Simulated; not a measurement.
# Pu2O2Cl2, PBE with spin-orbit coupling: a self-consistent calculation at fixed positions

Program: an electronic-structure code (development build), plane waves with its own PAW datasets. The cell matches entry 9009179 of the Crystallography Open Database, at 1.016 times its volume per atom.

## Input

Lengths are in Å, energies in eV and positions fractional. Keys for the starting density, mixing and convergence are left out.

```yaml
crystal:
  lattice:
    - [4.033685, 0.0, 0.0]
    - [0.0, 4.033685, 0.0]
    - [0.0, 0.0, 6.82871]
  atoms:
    - { symbol: Pu, position: [0.0, 0.5, 0.18], spin: 5, spin_axis: [0.0, 0.0, 1.0] }
    - { symbol: Pu, position: [0.5, 0.0, 0.82], spin: 5, spin_axis: [0.0, 0.0, 1.0] }
    - { symbol: O, position: [0.0, 0.0, 0.0] }
    - { symbol: O, position: [0.5, 0.5, 0.0] }
    - { symbol: Cl, position: [0.0, 0.5, 0.64] }
    - { symbol: Cl, position: [0.5, 0.0, 0.36] }
kpoints:
  mp_grid: { grid: [5, 5, 3], shift: [0.5, 0.5, 0.5] }
magnetization:
  noncollinear: true
  spin_orbit: true
scf:
  occupations: { method: fermi_dirac }
hamiltonian:
  pseudopotentials: { kind: paw_fr }
  xc: pbe
basis:
  ecutwfc: 420
```

## Result

- Free energy: -33644.4450 eV per cell, -5607.4075 eV per atom (its zero depends on the PAW datasets)
- Energy extrapolated to zero smearing: -33644.2959 eV per cell
- Valence electrons: 58
- k-points at the start of the run: 12
- Spin: spinor wavefunctions
- Total spin moment of the cell: about (0.0, 0.0, 9.4) μB

Electrons near each atom are the smooth valence density's integral over a sphere (radii in Å: Pu 1.40, O 0.95, Cl 1.28). The spheres may overlap, only waves up to 11 Å⁻¹ are summed, and the values aren't ionic charges. The spin moments are the program's own, under a smooth weight round each atom that overlaps its neighbours', so an atom can show some of a neighbour's spin and they needn't add up to the total.

| Atom | Electrons | Spin moment (x, y, z), μB |
|---|---|---|
| Pu 1 | 13.21 | 0.00, 0.00, 3.99 |
| Pu 2 | 13.21 | 0.00, 0.00, 3.99 |
| O 3 | 5.71 | 0.00, 0.00, 0.15 |
| O 4 | 5.71 | 0.00, 0.00, 0.15 |
| Cl 5 | 6.25 | 0.00, 0.00, 0.01 |
| Cl 6 | 6.25 | 0.00, 0.00, 0.01 |

Long-wave Fourier components of the smooth valence density, as the integral over the cell of the density times exp(-iG·r), in electrons:

| h k l | d, Å | Re | Im |
|---|---|---|---|
| 0 0 1 | 6.829 | 15.1 | 0.00 |
| 0 1 1 | 3.473 | 0.00 | 9.48 |
| 0 1 -1 | 3.473 | 0.00 | -9.48 |
| 1 0 1 | 3.473 | 0.00 | -9.48 |
| 1 0 -1 | 3.473 | 0.00 | 9.48 |
| 0 0 2 | 3.414 | -2.83 | 0.00 |
| 1 1 0 | 2.852 | -11.8 | 0.00 |
| 1 -1 0 | 2.852 | -11.8 | 0.00 |
| 1 1 1 | 2.632 | 6.59 | 0.00 |
| 1 1 -1 | 2.632 | 6.59 | 0.00 |
| 1 -1 1 | 2.632 | 6.59 | 0.00 |
| 1 -1 -1 | 2.632 | 6.59 | 0.00 |
| 0 1 2 | 2.606 | 0.00 | 14.9 |
| 0 1 -2 | 2.606 | 0.00 | -14.9 |

This state isn't known to be the ground state. An open f shell has many self-consistent states, and a run often ends in a higher one.
